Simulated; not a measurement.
# Os2Ga3B, PBE: a self-consistent calculation at fixed positions

Program: an electronic-structure code (development build), plane waves with its own PAW datasets. The cell is a crystal's, with a point defect. It was generated, and needn't be a real material.

## Input

Lengths are in Å, energies in eV and positions fractional. Keys for the starting density, mixing and convergence are left out.

```yaml
crystal:
  lattice:
    - [0.020683, 4.709185, -0.025801]
    - [-0.071119, -2.378399, 4.126694]
    - [3.929204, 2.372574, -0.070169]
  atoms:
    - { symbol: Os, position: [0.020413, 0.0042, 0.01162] }
    - { symbol: Os, position: [0.275174, 0.47296, 0.469351] }
    - { symbol: Ga, position: [0.683968, 0.011662, 0.664661] }
    - { symbol: Ga, position: [0.311308, 0.006586, 0.359882] }
    - { symbol: B, position: [0.589374, 0.512414, 0.832884] }
    - { symbol: Ga, position: [0.934291, 0.483589, 0.116472] }
kpoints:
  mp_grid: { grid: [5, 5, 5], shift: [0.0, 0.5, 0.5] }
magnetization:
  spin_polarized: false
scf:
  occupations: { method: fermi_dirac }
  lower_state_search: "off"
hamiltonian:
  pseudopotentials: { kind: paw }
  xc: pbe
basis:
  ecutwfc: 420
```

## Result

- Free energy: -34271.9009 eV per cell, -5711.9835 eV per atom (its zero depends on the PAW datasets)
- Energy extrapolated to zero smearing: -34271.8971 eV per cell
- Valence electrons: 74
- k-points at the start of the run: 63
- Spin: not polarised

Electrons near each atom are the smooth valence density's integral over a sphere (radii in Å: Os 1.40, Ga 1.40, B 1.15). The spheres may overlap, only waves up to 11 Å⁻¹ are summed, and the values aren't ionic charges.

| Atom | Electrons |
|---|---|
| Os 1 | 15.16 |
| Os 2 | 15.23 |
| Ga 3 | 12.67 |
| Ga 4 | 12.93 |
| B 5 | 2.48 |
| Ga 6 | 12.73 |

Long-wave Fourier components of the smooth valence density, as its integral over the cell times exp(-iG·r), in electrons:

| h k l | d, Å | Re | Im |
|---|---|---|---|
| 0 1 0 | 4.112 | 8.73 | -4.46 |
| 0 0 1 | 3.917 | -3.10 | -7.42 |
| 1 -1 1 | 3.671 | -8.82 | -7.61 |
| 1 0 0 | 3.620 | 8.92 | -7.24 |
| 1 -1 0 | 3.604 | -1.85 | 4.65 |
| 1 0 1 | 3.599 | 7.60 | 5.31 |
| 0 1 -1 | 2.879 | 0.56 | -5.43 |
| 0 1 1 | 2.796 | -1.16 | 7.70 |
| 2 -1 1 | 2.354 | 6.85 | 0.18 |
| 1 -2 1 | 2.297 | 6.75 | 0.47 |
| 1 1 0 | 2.271 | -5.57 | 1.44 |
| 1 -2 0 | 2.259 | 3.77 | -4.97 |
| 1 1 1 | 2.245 | -7.52 | -4.69 |
| 1 -1 2 | 2.226 | 17.5 | 11.0 |

This state isn't known to be the ground state.
